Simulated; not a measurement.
# O4Zr2, PBE: a self-consistent calculation at fixed positions

Program: an electronic-structure code (development build), plane waves with its own PAW datasets. The cell is strained, with displaced atoms. It was generated, and needn't be a real material.

## Input

Lengths are in Å, energies in eV and positions fractional. Keys for the starting density, mixing and convergence are left out.

```yaml
crystal:
  lattice:
    - [3.57777874, 0.07403515, 0.05948476]
    - [0.07403515, 3.59668751, 0.05629288]
    - [0.08582158, 0.08121649, 5.09924939]
  atoms:
    - { symbol: O, position: [0.9758663, 0.50374079, 0.03270791] }
    - { symbol: O, position: [0.02145666, 0.51669002, 0.54043461] }
    - { symbol: O, position: [0.49762474, 0.99529713, 0.44714421] }
    - { symbol: O, position: [0.50906556, 0.02776785, 0.95166193] }
    - { symbol: Zr, position: [0.9660394, 0.99112415, 0.99725438] }
    - { symbol: Zr, position: [0.53319957, 0.48953928, 0.49016454] }
kpoints:
  mp_grid: { grid: [5, 5, 4], shift: [0.0, 0.5, 0.5] }
magnetization:
  spin_polarized: false
scf:
  occupations: { method: fermi_dirac, width: 0.0656 }
  lower_state_search: "off"
hamiltonian:
  pseudopotentials: { kind: paw }
  xc: pbe
basis:
  ecutwfc: 420
```

## Result

- Free energy: -10637.0990 eV per cell, -1772.8498 eV per atom (its zero depends on the PAW datasets)
- Energy extrapolated to zero smearing: -10637.0990 eV per cell
- Valence electrons: 48
- k-points at the start of the run: 50
- Spin: not polarised

Electrons near each atom are the smooth valence density's integral over a sphere (radii in Å: O 0.95, Zr 1.40). The spheres may overlap, only waves up to 11 Å⁻¹ are summed, and the values aren't ionic charges.

| Atom | Electrons |
|---|---|
| O 1 | 6.04 |
| O 2 | 6.03 |
| O 3 | 6.02 |
| O 4 | 6.09 |
| Zr 5 | 12.29 |
| Zr 6 | 11.97 |

Long-wave Fourier components of the smooth valence density, as its integral over the cell times exp(-iG·r), in electrons:

| h k l | d, Å | Re | Im |
|---|---|---|---|
| 0 0 1 | 5.095 | 0.14 | -0.30 |
| 0 1 0 | 3.593 | -0.03 | -0.15 |
| 1 0 0 | 3.574 | -0.06 | 3.26 |
| 0 1 1 | 2.980 | 11.8 | -0.39 |
| 1 0 1 | 2.972 | 11.8 | 2.40 |
| 0 1 -1 | 2.895 | 11.2 | -0.62 |
| 1 0 -1 | 2.882 | 10.9 | 0.81 |
| 1 1 0 | 2.587 | -6.63 | 1.84 |
| 0 0 2 | 2.548 | 24.0 | 2.02 |
| 1 -1 0 | 2.484 | -6.74 | -1.52 |
| 1 1 1 | 2.350 | -0.83 | 1.20 |
| 1 1 -1 | 2.265 | 0.53 | 1.54 |
| 1 -1 1 | 2.234 | 0.01 | 0.29 |
| 1 -1 -1 | 2.232 | 0.21 | 0.79 |

This state isn't known to be the ground state.
